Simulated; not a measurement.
# Si4Ho4Ir4, PBE: a self-consistent calculation at fixed positions

Program: an electronic-structure code (development build), plane waves with its own PAW datasets. The cell is a known structure type with other elements put in, then strained and with its atoms displaced. It was generated, and needn't be a real material.

## Input

Lengths are in Å, energies in eV and positions fractional. Keys for the starting density, mixing and convergence are left out.

```yaml
crystal:
  lattice:
    - [6.647564, -0.037243, 0.090606]
    - [-0.023118, 4.099561, 0.023282]
    - [0.100872, 0.041757, 7.463481]
  atoms:
    - { symbol: Si, position: [0.208357, 0.261078, 0.106849] }
    - { symbol: Si, position: [0.302737, 0.758973, 0.618215] }
    - { symbol: Si, position: [0.709107, 0.238339, 0.377118] }
    - { symbol: Si, position: [0.787115, 0.773891, 0.893476] }
    - { symbol: Ho, position: [0.992163, 0.251229, 0.680558] }
    - { symbol: Ho, position: [0.506191, 0.748573, 0.177178] }
    - { symbol: Ho, position: [0.492568, 0.244279, 0.81156] }
    - { symbol: Ho, position: [0.005925, 0.74356, 0.310189] }
    - { symbol: Ir, position: [0.349162, 0.217284, 0.442488] }
    - { symbol: Ir, position: [0.17671, 0.713286, 0.935698] }
    - { symbol: Ir, position: [0.846794, 0.232887, 0.070227] }
    - { symbol: Ir, position: [0.674996, 0.759454, 0.565018] }
kpoints:
  mp_grid: { grid: [3, 5, 3], shift: [0.5, 0.0, 0.5] }
magnetization:
  spin_polarized: false
scf:
  occupations: { method: fermi_dirac }
  lower_state_search: "off"
hamiltonian:
  pseudopotentials: { kind: paw }
  xc: pbe
basis:
  ecutwfc: 420
```

## Result

- Free energy: -95562.6269 eV per cell, -7963.5522 eV per atom (its zero depends on the PAW datasets)
- Energy extrapolated to zero smearing: -95561.3275 eV per cell
- Valence electrons: 168
- k-points at the start of the run: 23
- Spin: not polarised

Electrons near each atom are the smooth valence density's integral over a sphere (radii in Å: Si 1.40, Ho 1.40, Ir 1.40). The spheres may overlap, only waves up to 11 Å⁻¹ are summed, and the values aren't ionic charges.

| Atom | Electrons |
|---|---|
| Si 1 | 3.95 |
| Si 2 | 3.91 |
| Si 3 | 3.89 |
| Si 4 | 3.77 |
| Ho 5 | 19.13 |
| Ho 6 | 19.17 |
| Ho 7 | 19.19 |
| Ho 8 | 19.17 |
| Ir 9 | 16.20 |
| Ir 10 | 16.24 |
| Ir 11 | 16.25 |
| Ir 12 | 16.17 |

Long-wave Fourier components of the smooth valence density, as its integral over the cell times exp(-iG·r), in electrons:

| h k l | d, Å | Re | Im |
|---|---|---|---|
| 0 0 1 | 7.461 | 0.45 | 0.19 |
| 1 0 0 | 6.645 | -0.63 | 0.23 |
| 1 0 1 | 5.031 | 1.25 | -3.75 |
| 1 0 -1 | 4.897 | -1.10 | -0.36 |
| 0 1 0 | 4.099 | 1.92 | -0.03 |
| 0 0 2 | 3.731 | -7.85 | -4.11 |
| 0 1 1 | 3.610 | 29.3 | 0.87 |
| 0 1 -1 | 3.575 | -37.0 | 2.57 |
| 1 -1 0 | 3.507 | -3.31 | 2.85 |
| 1 1 0 | 3.471 | -3.27 | 2.06 |
| 2 0 0 | 3.323 | 32.5 | 3.80 |
| 1 0 2 | 3.292 | 22.0 | -2.73 |
| 1 0 -2 | 3.216 | -24.5 | 0.57 |
| 1 -1 1 | 3.179 | -28.0 | 7.19 |

This state isn't known to be the ground state.
